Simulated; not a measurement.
# P4F2, PBE: a self-consistent calculation at fixed positions

Program: an electronic-structure code (development build), plane waves with its own PAW datasets. The cell is a known structure type with other elements put in, then strained and with its atoms displaced. It was generated, and needn't be a real material.

## Input

Lengths are in Å, energies in eV and positions fractional. Keys for the starting density, mixing and convergence are left out.

```yaml
crystal:
  lattice:
    - [3.093264, 0.003208, 0.013937]
    - [1.540977, -5.417453, 0.063858]
    - [-0.0219, 0.050704, -4.701184]
  atoms:
    - { symbol: P, position: [0.403427, 0.151437, 0.874578] }
    - { symbol: P, position: [0.598553, 0.862216, 0.379391] }
    - { symbol: P, position: [0.28236, 0.406268, 0.178818] }
    - { symbol: P, position: [0.678892, 0.603446, 0.683311] }
    - { symbol: F, position: [0.103048, 0.809054, 0.974868] }
    - { symbol: F, position: [0.912429, 0.188828, 0.49822] }
kpoints:
  mp_grid: { grid: [6, 4, 4], shift: [0.5, 0.0, 0.5] }
magnetization:
  spin_polarized: false
scf:
  occupations: { method: gaussian, width: 0.0259 }
  lower_state_search: "off"
hamiltonian:
  pseudopotentials: { kind: paw }
  xc: pbe
basis:
  ecutwfc: 420
```

## Result

- Free energy: -4631.6225 eV per cell, -771.9371 eV per atom (its zero depends on the PAW datasets)
- Energy extrapolated to zero smearing: -4631.6219 eV per cell
- Valence electrons: 34
- k-points at the start of the run: 48
- Spin: not polarised

Electrons near each atom are the smooth valence density's integral over a sphere (radii in Å: P 1.39, F 0.96). The spheres may overlap, only waves up to 11 Å⁻¹ are summed, and the values aren't ionic charges.

| Atom | Electrons |
|---|---|
| P 1 | 4.58 |
| P 2 | 4.47 |
| P 3 | 4.54 |
| P 4 | 4.45 |
| F 5 | 6.65 |
| F 6 | 6.65 |

Long-wave Fourier components of the smooth valence density, as its integral over the cell times exp(-iG·r), in electrons:

| h k l | d, Å | Re | Im |
|---|---|---|---|
| 0 1 0 | 5.418 | 3.32 | -0.01 |
| 0 0 1 | 4.700 | -0.03 | 1.00 |
| 0 1 -1 | 3.588 | 0.49 | 6.51 |
| 0 1 1 | 3.514 | -1.15 | 7.12 |
| 1 0 0 | 2.976 | 5.08 | -0.54 |
| 1 1 0 | 2.973 | 4.76 | -0.28 |
| 0 2 0 | 2.709 | -7.34 | -0.05 |
| 1 1 -1 | 2.529 | -0.81 | 6.04 |
| 1 0 -1 | 2.518 | 0.25 | -7.53 |
| 1 0 1 | 2.511 | -0.65 | -6.88 |
| 1 1 1 | 2.496 | 0.97 | 7.46 |
| 0 2 -1 | 2.369 | -1.94 | 6.64 |
| 1 -1 0 | 2.352 | -0.74 | 0.28 |
| 0 0 2 | 2.350 | 8.19 | 1.83 |

This state isn't known to be the ground state.
